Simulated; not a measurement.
# Hg2In4S8Se, r2SCAN: a self-consistent calculation at fixed positions

Program: an electronic-structure code (development build), plane waves with its own PAW datasets. The cell is a crystal's, with a point defect. It was generated, and needn't be a real material.

## Input

Lengths are in Å, energies in eV and positions fractional. Keys for the starting density, mixing and convergence are left out.

```yaml
crystal:
  lattice:
    - [0.065587, 5.3067, 5.192731]
    - [5.508534, 0.004654, 5.253665]
    - [5.599194, 5.458294, -0.086006]
  atoms:
    - { symbol: Hg, position: [0.995142, 0.008143, 0.999519] }
    - { symbol: Hg, position: [0.248353, 0.254192, 0.24858] }
    - { symbol: In, position: [0.6302, 0.619014, 0.625061] }
    - { symbol: In, position: [0.127154, 0.633288, 0.629788] }
    - { symbol: In, position: [0.617428, 0.612227, 0.131479] }
    - { symbol: In, position: [0.624797, 0.113299, 0.638029] }
    - { symbol: S, position: [0.398395, 0.378004, 0.38972] }
    - { symbol: S, position: [0.416943, 0.858917, 0.857875] }
    - { symbol: S, position: [0.382881, 0.38946, 0.83432] }
    - { symbol: S, position: [0.859615, 0.419485, 0.859071] }
    - { symbol: S, position: [0.831455, 0.391652, 0.383578] }
    - { symbol: S, position: [0.85985, 0.864066, 0.858837] }
    - { symbol: S, position: [0.383012, 0.830407, 0.393192] }
    - { symbol: S, position: [0.868888, 0.854083, 0.415298] }
    - { symbol: Se, position: [0.418343, 0.023126, 0.53196] }
kpoints:
  mp_grid: { grid: [3, 3, 3], shift: [0.0, 0.5, 0.0] }
magnetization:
  spin_polarized: false
scf:
  occupations: { method: fermi_dirac }
  lower_state_search: "off"
hamiltonian:
  pseudopotentials: { kind: paw }
  xc: r2scan
basis:
  ecutwfc: 500
```

## Result

- Free energy: -62827.9311 eV per cell, -4188.5287 eV per atom (its zero depends on the PAW datasets)
- Energy extrapolated to zero smearing: -62827.8941 eV per cell
- Valence electrons: 156
- k-points at the start of the run: 14
- Spin: not polarised

Electrons near each atom are the smooth valence density's integral over a sphere (radii in Å: Hg 1.40, In 1.40, S 1.32, Se 1.40). The spheres may overlap, only waves up to 11 Å⁻¹ are summed, and the values aren't ionic charges.

| Atom | Electrons |
|---|---|
| Hg 1 | 18.54 |
| Hg 2 | 18.68 |
| In 3 | 11.63 |
| In 4 | 11.61 |
| In 5 | 11.59 |
| In 6 | 11.66 |
| S 7 | 5.59 |
| S 8 | 5.65 |
| S 9 | 5.43 |
| S 10 | 5.45 |
| S 11 | 5.43 |
| S 12 | 5.44 |
| S 13 | 5.55 |
| S 14 | 5.44 |
| Se 15 | 15.75 |

Long-wave Fourier components of the smooth valence density, as its integral over the cell times exp(-iG·r), in electrons:

| h k l | d, Å | Re | Im |
|---|---|---|---|
| 0 0 1 | 6.345 | -15.3 | 5.23 |
| 0 1 0 | 6.209 | 12.0 | -1.18 |
| 1 1 1 | 6.208 | 12.4 | 0.43 |
| 1 0 0 | 6.112 | -14.0 | -5.15 |
| 0 1 1 | 5.519 | -14.3 | 4.23 |
| 1 0 1 | 5.377 | 12.7 | 4.65 |
| 1 1 0 | 5.265 | -11.5 | -4.91 |
| 1 1 2 | 3.908 | 18.0 | -1.86 |
| 1 0 -1 | 3.817 | 39.4 | 8.18 |
| 0 1 -1 | 3.815 | 18.1 | -4.59 |
| 1 2 1 | 3.802 | 42.4 | -1.87 |
| 1 -1 0 | 3.798 | 20.5 | -7.18 |
| 2 1 1 | 3.711 | 20.5 | -4.82 |
| 0 1 2 | 3.345 | 34.4 | 17.7 |

This state isn't known to be the ground state.
